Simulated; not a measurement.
# Cr4B2, HSE06: a self-consistent calculation at fixed positions

Program: an electronic-structure code (development build), plane waves with its own PAW datasets. The cell matches entry 1009055 of the Crystallography Open Database, at 1.036 times its volume per atom.

## Input

Lengths are in Å, energies in eV and positions fractional. Keys for the starting density, mixing and convergence are left out.

```yaml
crystal:
  lattice:
    - [-2.623253, 2.623253, 2.183599]
    - [2.623253, -2.623253, 2.183599]
    - [2.623253, 2.623253, -2.183599]
  atoms:
    - { symbol: Cr, position: [0.667, 0.167, 0.834], spin: 3.0 }
    - { symbol: Cr, position: [0.167, 0.333, 0.5], spin: 3.0 }
    - { symbol: Cr, position: [0.333, 0.833, 0.166], spin: 3.0 }
    - { symbol: Cr, position: [0.833, 0.667, 0.5], spin: 3.0 }
    - { symbol: B, position: [0.25, 0.25, 0.0] }
    - { symbol: B, position: [0.75, 0.75, 0.0] }
kpoints:
  mp_grid: { grid: [5, 5, 5], shift: [0, 0, 0] }
magnetization:
  spin_polarized: true
scf:
  occupations: { method: fermi_dirac }
hamiltonian:
  pseudopotentials: { kind: paw }
  xc: hse06
basis:
  ecutwfc: 420
```

## Result

- Free energy: -13818.8516 eV per cell, -2303.1419 eV per atom (its zero depends on the PAW datasets)
- Energy extrapolated to zero smearing: -13818.8417 eV per cell
- Valence electrons: 62
- k-points at the start of the run: 18
- Spin: collinear
- Total spin moment of the cell: about 0.0 μB

Electrons near each atom are the smooth valence density's integral over a sphere (radii in Å: Cr 1.40, B 1.15). The spheres may overlap, only waves up to 11 Å⁻¹ are summed, and the values aren't ionic charges. The spin moments are the program's own, from other spheres that don't overlap.

| Atom | Electrons | Spin moment, μB |
|---|---|---|
| Cr 1 | 13.92 | 2.48 |
| Cr 2 | 13.92 | 2.48 |
| Cr 3 | 13.92 | -2.48 |
| Cr 4 | 13.92 | -2.48 |
| B 5 | 3.14 | 0.00 |
| B 6 | 3.14 | 0.00 |

Long-wave Fourier components of the smooth valence density, as its integral over the cell times exp(-iG·r), in electrons:

| h k l | d, Å | Re | Im |
|---|---|---|---|
| 0 0 1 | 3.710 | -6.93 | 0.00 |
| 1 -1 0 | 3.710 | -6.93 | 0.00 |
| 1 -1 1 | 2.623 | -14.9 | 0.00 |
| 1 -1 -1 | 2.623 | -15.0 | 0.00 |
| 1 1 -1 | 2.184 | 27.3 | 0.00 |
| 0 1 1 | 2.067 | 20.4 | 0.00 |
| 0 1 -2 | 2.067 | -20.4 | 0.00 |
| 1 0 1 | 2.067 | -20.4 | 0.00 |
| 1 0 -2 | 2.067 | 20.4 | 0.00 |
| 1 -2 0 | 2.067 | -20.4 | 0.00 |
| 1 -2 1 | 2.067 | 20.4 | 0.00 |
| 2 -1 0 | 2.067 | 20.4 | 0.00 |
| 2 -1 -1 | 2.067 | -20.4 | 0.00 |
| 0 2 -1 | 1.882 | -6.92 | 0.00 |

This state isn't known to be the ground state.
